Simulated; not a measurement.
# Lu2S4Rb2, PBE: a self-consistent calculation at fixed positions

Program: an electronic-structure code (development build), plane waves with its own PAW datasets. The cell is strained, with displaced atoms. It was generated, and needn't be a real material.

## Input

Lengths are in Å, energies in eV and positions fractional. Keys for the starting density, mixing and convergence are left out.

```yaml
crystal:
  lattice:
    - [6.061687, 3.492965, -0.011129]
    - [-2.025591, 3.501676, 0.001091]
    - [-0.00914, -2.337325, 7.710803]
  atoms:
    - { symbol: Lu, position: [0.252422, 0.725216, 0.496223] }
    - { symbol: Lu, position: [0.669386, 0.302848, 0.496298] }
    - { symbol: S, position: [0.096608, 0.34219, 0.690575] }
    - { symbol: S, position: [0.586662, 0.858109, 0.685107] }
    - { symbol: S, position: [0.364947, 0.228241, 0.332154] }
    - { symbol: S, position: [0.905706, 0.641575, 0.315103] }
    - { symbol: Rb, position: [0.008585, 0.052777, 0.995491] }
    - { symbol: Rb, position: [0.501374, 0.535089, 0.971647] }
kpoints:
  mp_grid: { grid: [3, 5, 3], shift: [0.0, 0.5, 0.5] }
magnetization:
  spin_polarized: false
scf:
  occupations: { method: fermi_dirac }
  lower_state_search: "off"
hamiltonian:
  pseudopotentials: { kind: paw }
  xc: pbe
basis:
  ecutwfc: 420
```

## Result

- Free energy: -39620.0652 eV per cell, -4952.5082 eV per atom (its zero depends on the PAW datasets)
- Energy extrapolated to zero smearing: -39620.0652 eV per cell
- Valence electrons: 92
- k-points at the start of the run: 23
- Spin: not polarised

Electrons near each atom are the smooth valence density's integral over a sphere (radii in Å: Lu 1.40, S 1.32, Rb 1.40). The spheres may overlap, only waves up to 11 Å⁻¹ are summed, and the values aren't ionic charges.

| Atom | Electrons |
|---|---|
| Lu 1 | 23.03 |
| Lu 2 | 22.98 |
| S 3 | 5.30 |
| S 4 | 5.51 |
| S 5 | 5.66 |
| S 6 | 5.31 |
| Rb 7 | 7.48 |
| Rb 8 | 7.47 |

Long-wave Fourier components of the smooth valence density, as its integral over the cell times exp(-iG·r), in electrons:

| h k l | d, Å | Re | Im |
|---|---|---|---|
| 0 0 1 | 7.710 | -40.1 | 0.87 |
| 1 0 0 | 6.914 | -10.5 | -4.50 |
| 1 0 -1 | 5.589 | 11.5 | 4.97 |
| 1 0 1 | 4.796 | 10.5 | 1.42 |
| 0 1 0 | 3.913 | -11.3 | -0.79 |
| 0 1 -1 | 3.912 | 10.3 | -2.24 |
| 0 0 2 | 3.855 | 39.2 | 4.70 |
| 1 0 -2 | 3.609 | -11.1 | -0.82 |
| 1 -1 0 | 3.466 | -19.4 | -7.39 |
| 1 1 -1 | 3.461 | -27.3 | -8.86 |
| 2 0 0 | 3.457 | -14.7 | -15.4 |
| 1 -1 1 | 3.352 | 27.0 | 12.6 |
| 2 0 -1 | 3.351 | 25.3 | 10.5 |
| 1 1 0 | 3.348 | 33.3 | 3.31 |

This state isn't known to be the ground state.
